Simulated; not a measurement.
# ZnAgF3Mn, PBE +U: a self-consistent calculation at fixed positions

Program: an electronic-structure code (development build), plane waves with its own PAW datasets. The cell is a crystal's, with a point defect. It was generated, and needn't be a real material.

## Input

Lengths are in Å, energies in eV and positions fractional. Keys for the starting density, mixing and convergence are left out.

```yaml
crystal:
  lattice:
    - [4.106767, -0.062224, 0.004778]
    - [-0.062224, 4.15, -0.016338]
    - [0.004778, -0.016338, 4.072743]
  atoms:
    - { symbol: Zn, position: [0.491807, 0.500594, 0.499637] }
    - { symbol: Ag, position: [0.994983, 0.999251, 0.000895] }
    - { symbol: F, position: [0.505207, 0.500899, 0.008213] }
    - { symbol: F, position: [0.991926, 0.491832, 0.503237] }
    - { symbol: F, position: [0.502881, 0.997364, 0.505026] }
    - { symbol: Mn, position: [0.837798, 0.148263, 0.504926] }
kpoints:
  mp_grid: { grid: [5, 4, 5], shift: [0.0, 0.5, 0.5] }
magnetization:
  spin_polarized: true
scf:
  occupations: { method: fermi_dirac, width: 0.0459 }
hamiltonian:
  pseudopotentials: { kind: paw }
  xc: pbe
  hubbard:
    projectors: all-electron-ortho-atomic
    sites: [{ species: Mn, l: d, u_eff: 5.42 }]
basis:
  ecutwfc: 420
```

## Result

- Free energy: -17221.3101 eV per cell, -2870.2184 eV per atom (its zero depends on the PAW datasets)
- Energy extrapolated to zero smearing: -17221.3093 eV per cell
- Valence electrons: 67
- k-points at the start of the run: 50
- Spin: collinear
- Total spin moment of the cell: about 3.0 μB

Electrons near each atom are the smooth valence density's integral over a sphere (radii in Å: Zn 1.40, Ag 1.40, F 0.96, Mn 1.40). The spheres may overlap, only waves up to 11 Å⁻¹ are summed, and the values aren't ionic charges. The spin moments are the program's own, from other spheres that don't overlap.

| Atom | Electrons | Spin moment, μB |
|---|---|---|
| Zn 1 | 11.91 | 0.00 |
| Ag 2 | 18.32 | 0.06 |
| F 3 | 6.70 | -0.01 |
| F 4 | 7.04 | 0.03 |
| F 5 | 7.12 | 0.04 |
| Mn 6 | 18.69 | 2.01 |

Eigenvalues of the Hubbard occupation matrices (spin up; spin down):

- Mn 6 3d: 0.51 0.96 0.96 0.97 0.99; 0.07 0.10 0.12 0.29 0.86

Long-wave Fourier components of the smooth valence density, as its integral over the cell times exp(-iG·r), in electrons:

| h k l | d, Å | Re | Im |
|---|---|---|---|
| 0 1 0 | 4.149 | 6.63 | -9.92 |
| 1 0 0 | 4.105 | 5.72 | 11.0 |
| 0 0 1 | 4.073 | -12.5 | 0.26 |
| 1 -1 0 | 2.963 | 11.7 | 10.5 |
| 0 1 -1 | 2.918 | 8.87 | 8.00 |
| 0 1 1 | 2.895 | 9.34 | 8.91 |
| 1 0 1 | 2.894 | 9.54 | -7.75 |
| 1 0 -1 | 2.888 | 10.1 | -8.40 |
| 1 1 0 | 2.875 | 25.5 | 1.01 |
| 1 -1 1 | 2.404 | 20.3 | -9.21 |
| 1 -1 -1 | 2.388 | 20.7 | -7.83 |
| 1 1 -1 | 2.353 | 7.93 | -0.20 |
| 1 1 1 | 2.344 | 7.84 | -0.76 |
| 0 2 0 | 2.074 | 25.7 | -7.01 |

This state isn't known to be the ground state.
